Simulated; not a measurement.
# Ag3As6Br2, r2SCAN: a self-consistent calculation at fixed positions

Program: an electronic-structure code (development build), plane waves with its own PAW datasets. The cell is a crystal's, with a point defect. It was generated, and needn't be a real material.

## Input

Lengths are in Å, energies in eV and positions fractional. Keys for the starting density, mixing and convergence are left out.

```yaml
crystal:
  lattice:
    - [4.186754, 4.680617, 0.015404]
    - [4.145045, -4.643882, -0.041136]
    - [1.597993, -0.040132, -7.748867]
  atoms:
    - { symbol: Ag, position: [0.154645, 0.852077, 0.986168] }
    - { symbol: Ag, position: [0.846377, 0.15361, 0.497692] }
    - { symbol: Ag, position: [0.650827, 0.386967, 0.904387] }
    - { symbol: As, position: [0.169891, 0.060488, 0.684621] }
    - { symbol: As, position: [0.092464, 0.179737, 0.170641] }
    - { symbol: As, position: [0.021508, 0.443697, 0.968937] }
    - { symbol: As, position: [0.452066, 0.032477, 0.477888] }
    - { symbol: As, position: [0.411944, 0.323422, 0.230568] }
    - { symbol: As, position: [0.332432, 0.415773, 0.756971] }
    - { symbol: Br, position: [0.637527, 0.886836, 0.954158] }
    - { symbol: Br, position: [0.87686, 0.62518, 0.466239] }
kpoints:
  mp_grid: { grid: [3, 3, 3], shift: [0.5, 0.0, 0.5] }
magnetization:
  spin_polarized: false
scf:
  occupations: { method: fermi_dirac, width: 0.0892 }
  lower_state_search: "off"
hamiltonian:
  pseudopotentials: { kind: paw }
  xc: r2scan
total_charge: 1
basis:
  ecutwfc: 500
```

## Result

- Free energy: -57589.5550 eV per cell, -5235.4141 eV per atom (its zero depends on the PAW datasets)
- Energy extrapolated to zero smearing: -57589.4625 eV per cell
- Valence electrons: 160
- k-points at the start of the run: 14
- Spin: not polarised

Electrons near each atom are the smooth valence density's integral over a sphere (radii in Å: Ag 1.40, As 1.40, Br 1.40). The spheres may overlap, only waves up to 11 Å⁻¹ are summed, and the values aren't ionic charges.

| Atom | Electrons |
|---|---|
| Ag 1 | 17.94 |
| Ag 2 | 17.89 |
| Ag 3 | 18.02 |
| As 4 | 14.06 |
| As 5 | 14.24 |
| As 6 | 14.26 |
| As 7 | 13.97 |
| As 8 | 13.94 |
| As 9 | 13.90 |
| Br 10 | 5.95 |
| Br 11 | 5.92 |

Long-wave Fourier components of the smooth valence density, as its integral over the cell times exp(-iG·r), in electrons:

| h k l | d, Å | Re | Im |
|---|---|---|---|
| 0 0 1 | 7.744 | 17.6 | 13.1 |
| 1 0 0 | 6.172 | 9.88 | -21.2 |
| 0 1 0 | 6.104 | 8.39 | -46.5 |
| 0 1 1 | 5.221 | -35.5 | 2.48 |
| 1 0 1 | 5.215 | 12.5 | -15.4 |
| 1 -1 0 | 4.662 | 7.57 | -17.7 |
| 1 0 -1 | 4.514 | 8.65 | -11.8 |
| 0 1 -1 | 4.457 | -23.2 | 17.1 |
| 1 1 0 | 4.077 | 11.0 | -6.99 |
| 1 -1 -1 | 4.016 | -3.84 | -13.6 |
| 1 -1 1 | 3.973 | 8.25 | -17.3 |
| 1 1 1 | 3.958 | 13.2 | 8.67 |
| 0 0 2 | 3.872 | 26.6 | 8.34 |
| 0 1 2 | 3.538 | 11.0 | -1.63 |

This state isn't known to be the ground state.
